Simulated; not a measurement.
# F6YCs2Na, r2SCAN: a self-consistent calculation at fixed positions

Program: an electronic-structure code (development build), plane waves with its own PAW datasets. The cell is strained, with displaced atoms. It was generated, and needn't be a real material.

## Input

Lengths are in Å, energies in eV and positions fractional. Keys for the starting density, mixing and convergence are left out.

```yaml
crystal:
  lattice:
    - [0.094015, 4.560126, 4.542047]
    - [4.706793, -0.000128, 4.63619]
    - [4.626323, 4.5738, 0.080341]
  atoms:
    - { symbol: F, position: [0.744847, 0.250574, 0.247028] }
    - { symbol: F, position: [0.248535, 0.763218, 0.255737] }
    - { symbol: F, position: [0.251564, 0.743269, 0.744996] }
    - { symbol: F, position: [0.746244, 0.260862, 0.743528] }
    - { symbol: F, position: [0.245788, 0.255368, 0.754738] }
    - { symbol: F, position: [0.746254, 0.747655, 0.253646] }
    - { symbol: "Y", position: [0.978402, 0.019959, 0.005877] }
    - { symbol: Cs, position: [0.255532, 0.249591, 0.241246] }
    - { symbol: Cs, position: [0.750303, 0.762687, 0.752507] }
    - { symbol: Na, position: [0.520529, 0.483364, 0.517678] }
kpoints:
  mp_grid: { grid: [4, 4, 4], shift: [0.5, 0.0, 0.0] }
magnetization:
  spin_polarized: false
scf:
  occupations: { method: fermi_dirac }
  lower_state_search: "off"
hamiltonian:
  pseudopotentials: { kind: paw }
  xc: r2scan
basis:
  ecutwfc: 500
```

## Result

- Free energy: -21596.4761 eV per cell, -2159.6476 eV per atom (its zero depends on the PAW datasets)
- Energy extrapolated to zero smearing: -21596.4761 eV per cell
- Valence electrons: 80
- k-points at the start of the run: 32
- Spin: not polarised

Electrons near each atom are the smooth valence density's integral over a sphere (radii in Å: F 0.96, Y 1.40, Cs 1.40, Na 1.40). The spheres may overlap, only waves up to 11 Å⁻¹ are summed, and the values aren't ionic charges.

| Atom | Electrons |
|---|---|
| F 1 | 6.73 |
| F 2 | 6.70 |
| F 3 | 6.70 |
| F 4 | 6.74 |
| F 5 | 6.72 |
| F 6 | 6.72 |
| Y 7 | 8.73 |
| Cs 8 | 6.69 |
| Cs 9 | 6.69 |
| Na 10 | 8.52 |

Long-wave Fourier components of the smooth valence density, as the integral over the cell of the density times exp(-iG·r), in electrons:

| h k l | d, Å | Re | Im |
|---|---|---|---|
| 0 1 0 | 5.353 | 0.05 | -1.75 |
| 1 1 1 | 5.353 | -1.73 | 0.93 |
| 0 0 1 | 5.229 | -0.04 | 0.60 |
| 1 0 0 | 5.208 | -0.52 | 1.98 |
| 0 1 1 | 4.617 | 17.1 | -3.05 |
| 1 0 1 | 4.567 | 16.9 | -0.89 |
| 1 1 0 | 4.546 | 17.2 | -0.08 |
| 1 2 1 | 3.303 | 7.91 | -3.83 |
| 1 1 2 | 3.252 | 7.73 | -2.92 |
| 1 -1 0 | 3.242 | 7.51 | -0.55 |
| 0 1 -1 | 3.227 | 7.64 | 1.21 |
| 2 1 1 | 3.217 | 7.45 | -0.48 |
| 1 0 -1 | 3.180 | 7.51 | 0.32 |
| 1 2 2 | 2.809 | -2.19 | 0.16 |

This state isn't known to be the ground state.
